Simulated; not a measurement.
# Cr4O6, r2SCAN: a self-consistent calculation at fixed positions

Program: an electronic-structure code (development build), plane waves with its own PAW datasets. The cell is strained, with displaced atoms. It was generated, and needn't be a real material.

## Input

Lengths are in Å, energies in eV and positions fractional. Keys for the starting density, mixing and convergence are left out.

```yaml
crystal:
  lattice:
    - [5.3278662, 0.03193222, 0.03236666]
    - [3.08209192, 4.37383312, 0.01420794]
    - [3.09015824, 1.60186784, 4.04753601]
  atoms:
    - { symbol: Cr, position: [0.09802514, 0.10711589, 0.09942213], spin: 3.0 }
    - { symbol: Cr, position: [0.38622693, 0.40102019, 0.39940869], spin: 3.0 }
    - { symbol: Cr, position: [0.91141355, 0.89825783, 0.89127026], spin: 3.0 }
    - { symbol: Cr, position: [0.58662336, 0.60875404, 0.61000678], spin: 3.0 }
    - { symbol: O, position: [0.69501, 0.80176779, 0.2534966], spin: 0.0 }
    - { symbol: O, position: [0.23338127, 0.68980441, 0.79340486], spin: 0.0 }
    - { symbol: O, position: [0.82587035, 0.23336213, 0.69934435], spin: 0.0 }
    - { symbol: O, position: [0.30520473, 0.20917441, 0.75017869], spin: 0.0 }
    - { symbol: O, position: [0.75602042, 0.28369928, 0.19387145], spin: 0.0 }
    - { symbol: O, position: [0.21210955, 0.74509826, 0.30492409], spin: 0.0 }
kpoints:
  mp_grid: { grid: [5, 5, 5], shift: [0.0, 0.5, 0.0] }
magnetization:
  spin_polarized: true
scf:
  occupations: { method: gaussian, width: 0.0284 }
hamiltonian:
  pseudopotentials: { kind: paw }
  xc: r2scan
basis:
  ecutwfc: 500
```

## Result

- Free energy: -16912.2015 eV per cell, -1691.2202 eV per atom (its zero depends on the PAW datasets)
- Energy extrapolated to zero smearing: -16912.2005 eV per cell
- Valence electrons: 92
- k-points at the start of the run: 63
- Spin: collinear
- Total spin moment of the cell: about -0.4 μB

Electrons near each atom are the smooth valence density's integral over a sphere (radii in Å: Cr 1.40, O 0.95). The spheres may overlap, only waves up to 11 Å⁻¹ are summed, and the values aren't ionic charges. The spin moments are the program's own, from other spheres that don't overlap.

| Atom | Electrons | Spin moment, μB |
|---|---|---|
| Cr 1 | 19.14 | 0.27 |
| Cr 2 | 18.99 | -0.24 |
| Cr 3 | 19.72 | 0.21 |
| Cr 4 | 18.36 | -0.48 |
| O 5 | 6.49 | 0.00 |
| O 6 | 6.95 | 0.00 |
| O 7 | 6.57 | 0.00 |
| O 8 | 6.67 | -0.01 |
| O 9 | 6.65 | -0.01 |
| O 10 | 6.63 | 0.00 |

Long-wave Fourier components of the smooth valence density, as its integral over the cell times exp(-iG·r), in electrons:

| h k l | d, Å | Re | Im |
|---|---|---|---|
| 1 1 1 | 4.535 | -0.15 | 0.28 |
| 0 1 0 | 4.055 | 0.32 | -0.06 |
| 0 0 1 | 4.030 | -0.20 | 1.18 |
| 1 0 0 | 4.022 | 1.41 | -2.40 |
| 1 0 1 | 3.599 | 21.6 | 2.18 |
| 0 1 1 | 3.587 | 19.4 | -1.33 |
| 1 1 0 | 3.584 | 21.2 | 0.91 |
| 1 2 1 | 2.657 | -36.2 | -0.58 |
| 1 1 2 | 2.649 | -36.2 | -1.53 |
| 2 1 1 | 2.643 | -35.0 | 2.30 |
| 0 1 -1 | 2.447 | 24.4 | -0.94 |
| 1 -1 0 | 2.444 | 24.4 | 3.59 |
| 1 0 -1 | 2.429 | 24.1 | 0.23 |
| 2 1 2 | 2.289 | -1.55 | 1.95 |

This state isn't known to be the ground state.
